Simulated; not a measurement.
# Tm2Si2Al, r2SCAN: a self-consistent calculation at fixed positions

Program: an electronic-structure code (development build), plane waves with its own PAW datasets. The cell is disordered. It was generated, and needn't be a real material.

## Input

Lengths are in Å, energies in eV and positions fractional. Keys for the starting density, mixing and convergence are left out.

```yaml
crystal:
  lattice:
    - [4.428416, -1.126373, 0.533443]
    - [3.045913, 3.715932, 0.335072]
    - [0.744437, -1.049092, 5.196958]
  atoms:
    - { symbol: Tm, position: [0.122881, 0.014503, 0.651146] }
    - { symbol: Tm, position: [0.8856, 0.610259, 0.379077] }
    - { symbol: Si, position: [0.997948, 0.066814, 0.170631] }
    - { symbol: Si, position: [0.575167, 0.880887, 0.012703] }
    - { symbol: Al, position: [0.522595, 0.418299, 0.017825] }
kpoints:
  mp_grid: { grid: [5, 4, 4], shift: [0.5, 0.5, 0.5] }
magnetization:
  spin_polarized: false
scf:
  occupations: { method: gaussian, width: 0.2212 }
  lower_state_search: standard
hamiltonian:
  pseudopotentials: { kind: paw }
  xc: r2scan
basis:
  ecutwfc: 500
```

## Result

- Free energy: -27661.2959 eV per cell, -5532.2592 eV per atom (its zero depends on the PAW datasets)
- Energy extrapolated to zero smearing: -27661.1019 eV per cell
- Valence electrons: 57
- k-points at the start of the run: 40
- Spin: not polarised

Electrons near each atom are the smooth valence density's integral over a sphere (radii in Å: Tm 1.40, Si 1.40, Al 1.40). The spheres may overlap, only waves up to 11 Å⁻¹ are summed, and the values aren't ionic charges.

| Atom | Electrons |
|---|---|
| Tm 1 | 21.11 |
| Tm 2 | 21.21 |
| Si 3 | 3.78 |
| Si 4 | 3.61 |
| Al 5 | 2.38 |

Long-wave Fourier components of the smooth valence density, as its integral over the cell times exp(-iG·r), in electrons:

| h k l | d, Å | Re | Im |
|---|---|---|---|
| 0 0 1 | 5.066 | -20.0 | -0.35 |
| 0 1 0 | 4.310 | 6.69 | 10.1 |
| 1 0 0 | 3.934 | 25.6 | 0.50 |
| 1 1 0 | 3.899 | -5.14 | -15.0 |
| 1 0 1 | 3.750 | -0.64 | -0.62 |
| 0 1 -1 | 3.538 | -7.63 | -28.5 |
| 1 1 1 | 3.426 | 15.4 | 26.8 |
| 0 1 1 | 3.076 | 8.40 | 14.3 |
| 1 1 -1 | 2.836 | -3.74 | -11.2 |
| 1 0 -1 | 2.711 | -30.0 | -0.97 |
| 1 0 2 | 2.536 | -22.2 | 4.78 |
| 0 0 2 | 2.533 | -3.59 | 0.36 |
| 1 -1 1 | 2.464 | -6.73 | 25.4 |
| 1 -1 0 | 2.417 | 8.87 | -21.6 |

This state isn't known to be the ground state.
